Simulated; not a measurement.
# Sr3Cr2O8, r2SCAN: a self-consistent calculation at fixed positions

Program: an electronic-structure code (development build), plane waves with its own PAW datasets. The cell matches entry 2002131 of the Crystallography Open Database, at 1.020 times its volume per atom.

## Input

Lengths are in Å, energies in eV and positions fractional. Keys for the starting density, mixing and convergence are left out.

```yaml
crystal:
  lattice:
    - [2.799004, 4.848014, 0.0]
    - [-2.799004, 4.848014, 0.0]
    - [0.0, -3.23201, 6.783967]
  atoms:
    - { symbol: Sr, position: [0.0, 0.0, 0.0] }
    - { symbol: Sr, position: [0.203, 0.203, 0.609] }
    - { symbol: Sr, position: [0.797, 0.797, 0.391] }
    - { symbol: Cr, position: [0.405, 0.405, 0.215] }
    - { symbol: Cr, position: [0.595, 0.595, 0.785] }
    - { symbol: O, position: [0.323, 0.323, 0.969] }
    - { symbol: O, position: [0.677, 0.677, 0.031] }
    - { symbol: O, position: [0.733, 0.225, 0.691] }
    - { symbol: O, position: [0.733, 0.733, 0.691] }
    - { symbol: O, position: [0.225, 0.733, 0.691] }
    - { symbol: O, position: [0.267, 0.775, 0.309] }
    - { symbol: O, position: [0.775, 0.267, 0.309] }
    - { symbol: O, position: [0.267, 0.267, 0.309] }
kpoints:
  mp_grid: { grid: [4, 4, 3], shift: [0.5, 0.5, 0.0] }
magnetization:
  spin_polarized: false
scf:
  occupations: { method: fermi_dirac, width: 0.039 }
  lower_state_search: "off"
hamiltonian:
  pseudopotentials: { kind: paw }
  xc: r2scan
basis:
  ecutwfc: 500
```

## Result

- Free energy: -21992.6747 eV per cell, -1691.7442 eV per atom (its zero depends on the PAW datasets)
- Energy extrapolated to zero smearing: -21992.6346 eV per cell
- Valence electrons: 106
- k-points at the start of the run: 16
- Spin: not polarised

Electrons near each atom are the smooth valence density's integral over a sphere (radii in Å: Sr 1.40, Cr 1.40, O 0.95). The spheres may overlap, only waves up to 11 Å⁻¹ are summed, and the values aren't ionic charges.

| Atom | Electrons |
|---|---|
| Sr 1 | 7.98 |
| Sr 2 | 8.03 |
| Sr 3 | 8.03 |
| Cr 4 | 15.63 |
| Cr 5 | 15.63 |
| O 6 | 5.72 |
| O 7 | 5.72 |
| O 8 | 5.69 |
| O 9 | 5.69 |
| O 10 | 5.69 |
| O 11 | 5.69 |
| O 12 | 5.69 |
| O 13 | 5.69 |

Long-wave Fourier components of the smooth valence density, as its integral over the cell times exp(-iG·r), in electrons:

| h k l | d, Å | Re | Im |
|---|---|---|---|
| 0 0 1 | 6.784 | -0.32 | 0.00 |
| 0 1 0 | 4.716 | -13.4 | 0.00 |
| 1 0 0 | 4.716 | -13.4 | 0.00 |
| 1 1 -1 | 4.716 | -13.4 | 0.00 |
| 0 1 -1 | 4.377 | 7.58 | 0.00 |
| 1 0 -1 | 4.377 | 7.58 | 0.00 |
| 1 1 0 | 4.377 | 7.58 | 0.00 |
| 1 1 -2 | 3.510 | -16.6 | 0.00 |
| 0 1 1 | 3.510 | -16.6 | 0.00 |
| 1 0 1 | 3.510 | -16.6 | 0.00 |
| 0 0 2 | 3.392 | -23.0 | 0.00 |
| 0 1 -2 | 3.117 | 20.2 | 0.00 |
| 1 0 -2 | 3.117 | 20.2 | 0.00 |
| 1 1 1 | 3.117 | 20.2 | 0.00 |

This state isn't known to be the ground state.
